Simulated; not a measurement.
# Zr, r2SCAN: a self-consistent calculation at fixed positions

Program: an electronic-structure code (development build), plane waves with its own PAW datasets. The system is an isolated atom, molecule or cluster in a periodic box.

## Input

Lengths are in Å, energies in eV and positions fractional. Keys for the starting density, mixing and convergence are left out.

```yaml
crystal:
  lattice:
    - [9.103287, 0.0, 0.0]
    - [0.0, 9.265582, 0.0]
    - [0.0, 0.0, 9.185627]
  atoms:
    - { symbol: Zr, position: [0.5, 0.5, 0.5], spin: 2.0 }
kpoints:
  mp_grid: { grid: [1, 1, 1], shift: [0.0, 0.0, 0.0] }
magnetization:
  spin_polarized: true
scf:
  occupations: { method: fermi_dirac }
hamiltonian:
  pseudopotentials: { kind: paw }
  xc: r2scan
basis:
  ecutwfc: 500
```

## Result

- Free energy: -4189.3820 eV per cell, -4189.3820 eV per atom (its zero depends on the PAW datasets)
- Energy extrapolated to zero smearing: -4189.3803 eV per cell
- Valence electrons: 12
- k-points at the start of the run: 1 (the crystal's symmetry wasn't imposed)
- Spin: collinear
- Total spin moment of the cell: about 4.0 μB

Electrons near each atom are the smooth valence density's integral over a sphere (radii in Å: Zr 1.40). The spheres may overlap, only waves up to 11 Å⁻¹ are summed, and the values aren't ionic charges. The spin moments are the program's own, from other spheres that don't overlap.

| Atom | Electrons | Spin moment, μB |
|---|---|---|
| Zr 1 | 10.00 | 3.97 |

Long-wave Fourier components of the smooth valence density, as its integral over the cell times exp(-iG·r), in electrons:

| h k l | d, Å | Re | Im |
|---|---|---|---|
| 0 1 0 | 9.266 | -10.9 | 0.00 |
| 0 0 1 | 9.186 | -10.9 | 0.00 |
| 1 0 0 | 9.103 | -10.9 | 0.00 |
| 0 1 1 | 6.523 | 9.99 | 0.00 |
| 0 1 -1 | 6.523 | 10.0 | 0.00 |
| 1 1 0 | 6.494 | 9.97 | 0.00 |
| 1 -1 0 | 6.494 | 9.99 | 0.00 |
| 1 0 1 | 6.466 | 9.96 | 0.00 |
| 1 0 -1 | 6.466 | 9.97 | 0.00 |
| 1 1 1 | 5.303 | -9.24 | 0.00 |
| 1 1 -1 | 5.303 | -9.19 | 0.00 |
| 1 -1 1 | 5.303 | -9.19 | 0.00 |
| 1 -1 -1 | 5.303 | -9.18 | 0.00 |
| 0 2 0 | 4.633 | 8.64 | 0.00 |

This state isn't known to be the ground state.
